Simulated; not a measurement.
# HfAu, a composed functional: a self-consistent calculation at fixed positions

Program: an electronic-structure code (development build), plane waves with its own PAW datasets. The cell is a known structure type with other elements put in, then strained and with its atoms displaced. It was generated, and needn't be a real material.

## Input

Lengths are in Å, energies in eV and positions fractional. Keys for the starting density, mixing and convergence are left out.

```yaml
crystal:
  lattice:
    - [0.016625, 2.482731, 2.482017]
    - [2.494552, 0.007757, 2.490886]
    - [2.501123, 2.49817, 0.001185]
  atoms:
    - { symbol: Hf, position: [0.95041, 0.015306, 0.025239] }
    - { symbol: Au, position: [0.480878, 0.483731, 0.509716] }
kpoints:
  mp_grid: { grid: [6, 6, 6], shift: [0.5, 0.0, 0.5] }
magnetization:
  spin_polarized: false
scf:
  occupations: { method: methfessel_paxton, width: 0.0264 }
  lower_state_search: "off"
hamiltonian:
  pseudopotentials: { kind: paw }
  xc: { exchange: r2scan, correlation: pbesol }
basis:
  ecutwfc: 500
```

## Result

- Free energy: -28919.9572 eV per cell, -14459.9786 eV per atom (its zero depends on the PAW datasets)
- Energy extrapolated to zero smearing: -28919.9572 eV per cell
- Valence electrons: 45
- k-points at the start of the run: 108
- Spin: not polarised

Electrons near each atom are the smooth valence density's integral over a sphere (radii in Å: Hf 1.40, Au 1.40). The spheres may overlap, only waves up to 11 Å⁻¹ are summed, and the values aren't ionic charges.

| Atom | Electrons |
|---|---|
| Hf 1 | 24.83 |
| Au 2 | 18.84 |

Long-wave Fourier components of the smooth valence density, as its integral over the cell times exp(-iG·r), in electrons:

| h k l | d, Å | Re | Im |
|---|---|---|---|
| 1 1 1 | 2.882 | 5.82 | -0.86 |
| 0 0 1 | 2.880 | 5.51 | -2.00 |
| 0 1 0 | 2.870 | 5.68 | -2.79 |
| 1 0 0 | 2.856 | 4.95 | 3.85 |
| 0 1 1 | 2.489 | 24.3 | -3.40 |
| 1 0 1 | 2.486 | 24.5 | 2.87 |
| 1 1 0 | 2.486 | 24.1 | 5.35 |
| 1 1 2 | 1.768 | 15.8 | -0.49 |
| 1 2 1 | 1.763 | 15.6 | 1.04 |
| 0 1 -1 | 1.761 | 15.7 | 1.54 |
| 1 0 -1 | 1.756 | 14.5 | 5.62 |
| 2 1 1 | 1.755 | 14.8 | 5.20 |
| 1 -1 0 | 1.751 | 14.8 | 4.13 |
| 1 2 2 | 1.506 | 4.08 | -2.29 |

This state isn't known to be the ground state.
